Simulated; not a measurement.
# Rb2H4Zn, PBE: a self-consistent calculation at fixed positions

Program: an electronic-structure code (development build), plane waves with its own PAW datasets. The cell is a known structure type with other elements put in, at an estimated volume. It was generated, and needn't be a real material. It carries a charge of +1 e.

## Input

Lengths are in Å, energies in eV and positions fractional. Keys for the starting density, mixing and convergence are left out.

```yaml
crystal:
  lattice:
    - [0.0, 4.253192, 0.0]
    - [4.253192, 0.0, 0.0]
    - [2.126596, 2.126596, -7.260056]
  atoms:
    - { symbol: Rb, position: [0.358, 0.358, 0.284] }
    - { symbol: Rb, position: [0.642, 0.642, 0.716] }
    - { symbol: H, position: [0.5, 0.0, 0.0] }
    - { symbol: H, position: [0.0, 0.5, 0.0] }
    - { symbol: Zn, position: [0.0, 0.0, 0.0] }
    - { symbol: H, position: [0.137, 0.137, 0.726] }
    - { symbol: H, position: [0.863, 0.863, 0.274] }
kpoints:
  mp_grid: { grid: [5, 5, 3], shift: [0.0, 0.0, 0.0] }
magnetization:
  spin_polarized: false
scf:
  occupations: { method: cold, width: 0.0886 }
  lower_state_search: "off"
hamiltonian:
  pseudopotentials: { kind: paw }
  xc: pbe
total_charge: 1
basis:
  ecutwfc: 420
```

## Result

- Free energy: -9920.4019 eV per cell, -1417.2003 eV per atom (its zero depends on the PAW datasets)
- Energy extrapolated to zero smearing: -9920.4044 eV per cell
- Valence electrons: 33
- k-points at the start of the run: 24
- Spin: not polarised

Electrons near each atom are the smooth valence density's integral over a sphere (radii in Å: Rb 1.40, H 0.66, Zn 1.40). The spheres may overlap, only waves up to 11 Å⁻¹ are summed, and the values aren't ionic charges.

| Atom | Electrons |
|---|---|
| Rb 1 | 7.43 |
| Rb 2 | 7.43 |
| H 3 | 0.55 |
| H 4 | 0.55 |
| Zn 5 | 10.91 |
| H 6 | 0.55 |
| H 7 | 0.55 |

Long-wave Fourier components of the smooth valence density, as the integral over the cell of the density times exp(-iG·r), in electrons:

| h k l | d, Å | Re | Im |
|---|---|---|---|
| 0 0 1 | 7.260 | 9.62 | 0.00 |
| 0 1 0 | 4.082 | 3.60 | 0.00 |
| 0 1 1 | 4.082 | 3.60 | 0.00 |
| 1 0 0 | 4.082 | 3.60 | 0.00 |
| 1 0 1 | 4.082 | 3.60 | 0.00 |
| 0 0 2 | 3.630 | -0.29 | 0.00 |
| 0 1 2 | 3.195 | 15.5 | 0.00 |
| 0 1 -1 | 3.195 | 15.5 | 0.00 |
| 1 0 2 | 3.195 | 15.5 | 0.00 |
| 1 0 -1 | 3.195 | 15.5 | 0.00 |
| 1 1 1 | 3.007 | 16.8 | 0.00 |
| 1 -1 0 | 3.007 | 16.8 | 0.00 |
| 1 1 0 | 2.779 | 4.87 | 0.00 |
| 1 1 2 | 2.779 | 4.87 | 0.00 |

This state isn't known to be the ground state.
